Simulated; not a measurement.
# SbMnRu2, r2SCANh: a self-consistent calculation at fixed positions

Program: an electronic-structure code (development build), plane waves with its own PAW datasets. The cell is a known structure type with other elements put in, at an estimated volume. It was generated, and needn't be a real material.

## Input

Lengths are in Å, energies in eV and positions fractional. Keys for the starting density, mixing and convergence are left out.

```yaml
crystal:
  lattice:
    - [0.0, 3.248083, 3.248083]
    - [3.248083, 0.0, 3.248083]
    - [3.248083, 3.248083, 0.0]
  atoms:
    - { symbol: Sb, position: [0.0, 0.0, 0.0] }
    - { symbol: Mn, position: [0.5, 0.5, 0.5] }
    - { symbol: Ru, position: [0.25, 0.25, 0.25] }
    - { symbol: Ru, position: [0.75, 0.75, 0.75] }
kpoints:
  mp_grid: { grid: [3, 3, 3], shift: [0, 0, 0] }
magnetization:
  spin_polarized: false
scf:
  occupations: { method: gaussian, width: 0.0108 }
hamiltonian:
  pseudopotentials: { kind: paw }
  xc: r2scanh
basis:
  ecutwfc: 500
```

## Result

The hybrid ran on the mesh above. Its free energy and density were then corrected to a 5×5×5 mesh, by adding the change that an r2SCAN run showed between the two meshes.

- Free energy: -22179.6113 eV per cell, -5544.9028 eV per atom (its zero depends on the PAW datasets)
- Valence electrons: 62
- k-points at the start of the run: 4
- Spin: not polarised

Electrons near each atom are the smooth valence density's integral over a sphere (radii in Å: Sb 1.40, Mn 1.40, Ru 1.40). The spheres may overlap, only waves up to 11 Å⁻¹ are summed, and the values aren't ionic charges.

| Atom | Electrons |
|---|---|
| Sb 1 | 13.11 |
| Mn 2 | 14.20 |
| Ru 3 | 15.00 |
| Ru 4 | 15.00 |

Long-wave Fourier components of the smooth valence density, as its integral over the cell times exp(-iG·r), in electrons:

| h k l | d, Å | Re | Im |
|---|---|---|---|
| 0 1 0 | 3.751 | -1.32 | 0.00 |
| 1 0 0 | 3.751 | -1.32 | 0.00 |
| 0 0 1 | 3.751 | -1.32 | 0.00 |
| 1 1 1 | 3.751 | -1.32 | 0.00 |
| 0 1 1 | 3.248 | -0.40 | 0.00 |
| 1 0 1 | 3.248 | -0.40 | 0.00 |
| 1 1 0 | 3.248 | -0.40 | 0.00 |
| 1 -1 0 | 2.297 | 29.5 | 0.00 |
| 0 1 -1 | 2.297 | 29.5 | 0.00 |
| 1 0 -1 | 2.297 | 29.5 | 0.00 |
| 1 1 2 | 2.297 | 29.5 | 0.00 |
| 1 2 1 | 2.297 | 29.5 | 0.00 |
| 2 1 1 | 2.297 | 29.5 | 0.00 |
| 0 2 1 | 1.959 | -1.67 | 0.00 |

This state isn't known to be the ground state.
